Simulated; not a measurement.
# S8Rh4, PBE: a self-consistent calculation at fixed positions

Program: an electronic-structure code (development build), plane waves with its own PAW datasets. The cell is strained, with displaced atoms. It was generated, and needn't be a real material.

## Input

Lengths are in Å, energies in eV and positions fractional. Keys for the starting density, mixing and convergence are left out.

```yaml
crystal:
  lattice:
    - [5.665293, 0.056549, -0.143558]
    - [0.056549, 5.637305, -0.063472]
    - [-0.143558, -0.063472, 5.796883]
  atoms:
    - { symbol: S, position: [0.363532, 0.386035, 0.392794] }
    - { symbol: S, position: [0.108697, 0.618789, 0.874764] }
    - { symbol: S, position: [0.878438, 0.116282, 0.609664] }
    - { symbol: S, position: [0.617548, 0.895781, 0.125895] }
    - { symbol: S, position: [0.616176, 0.627741, 0.622993] }
    - { symbol: S, position: [0.894965, 0.381645, 0.122204] }
    - { symbol: S, position: [0.120681, 0.875211, 0.374127] }
    - { symbol: S, position: [0.409735, 0.127395, 0.89171] }
    - { symbol: Rh, position: [0.004284, 0.990999, 0.993206] }
    - { symbol: Rh, position: [0.495392, 0.025426, 0.503943] }
    - { symbol: Rh, position: [0.49897, 0.509234, 0.988113] }
    - { symbol: Rh, position: [0.005783, 0.501736, 0.512769] }
kpoints:
  mp_grid: { grid: [3, 3, 3], shift: [0.0, 0.5, 0.0] }
magnetization:
  spin_polarized: false
scf:
  occupations: { method: fermi_dirac }
  lower_state_search: "off"
hamiltonian:
  pseudopotentials: { kind: paw }
  xc: pbe
basis:
  ecutwfc: 420
```

## Result

- Free energy: -32832.1350 eV per cell, -2736.0112 eV per atom (its zero depends on the PAW datasets)
- Energy extrapolated to zero smearing: -32831.9953 eV per cell
- Valence electrons: 116
- k-points at the start of the run: 14
- Spin: not polarised

Electrons near each atom are the smooth valence density's integral over a sphere (radii in Å: S 1.32, Rh 1.40). The spheres may overlap, only waves up to 11 Å⁻¹ are summed, and the values aren't ionic charges.

| Atom | Electrons |
|---|---|
| S 1 | 5.54 |
| S 2 | 5.62 |
| S 3 | 5.47 |
| S 4 | 5.48 |
| S 5 | 5.42 |
| S 6 | 5.41 |
| S 7 | 5.45 |
| S 8 | 5.54 |
| Rh 9 | 16.51 |
| Rh 10 | 16.66 |
| Rh 11 | 16.53 |
| Rh 12 | 16.70 |

Long-wave Fourier components of the smooth valence density, as its integral over the cell times exp(-iG·r), in electrons:

| h k l | d, Å | Re | Im |
|---|---|---|---|
| 0 0 1 | 5.790 | -0.31 | 2.96 |
| 1 0 0 | 5.659 | 0.15 | -1.30 |
| 0 1 0 | 5.636 | -0.09 | -0.52 |
| 1 0 -1 | 4.152 | 0.39 | 1.22 |
| 0 1 -1 | 4.083 | 0.63 | 4.79 |
| 1 1 0 | 4.032 | -0.73 | 3.42 |
| 0 1 1 | 3.996 | 0.12 | 1.16 |
| 1 -1 0 | 3.955 | -0.83 | -1.47 |
| 1 0 1 | 3.950 | -0.81 | 0.49 |
| 1 1 -1 | 3.391 | 37.5 | -2.33 |
| 1 -1 -1 | 3.297 | 35.7 | 0.38 |
| 1 -1 1 | 3.237 | 36.0 | 1.23 |
| 1 1 1 | 3.233 | 35.6 | -1.62 |
| 0 0 2 | 2.895 | 42.7 | 0.19 |

This state isn't known to be the ground state.
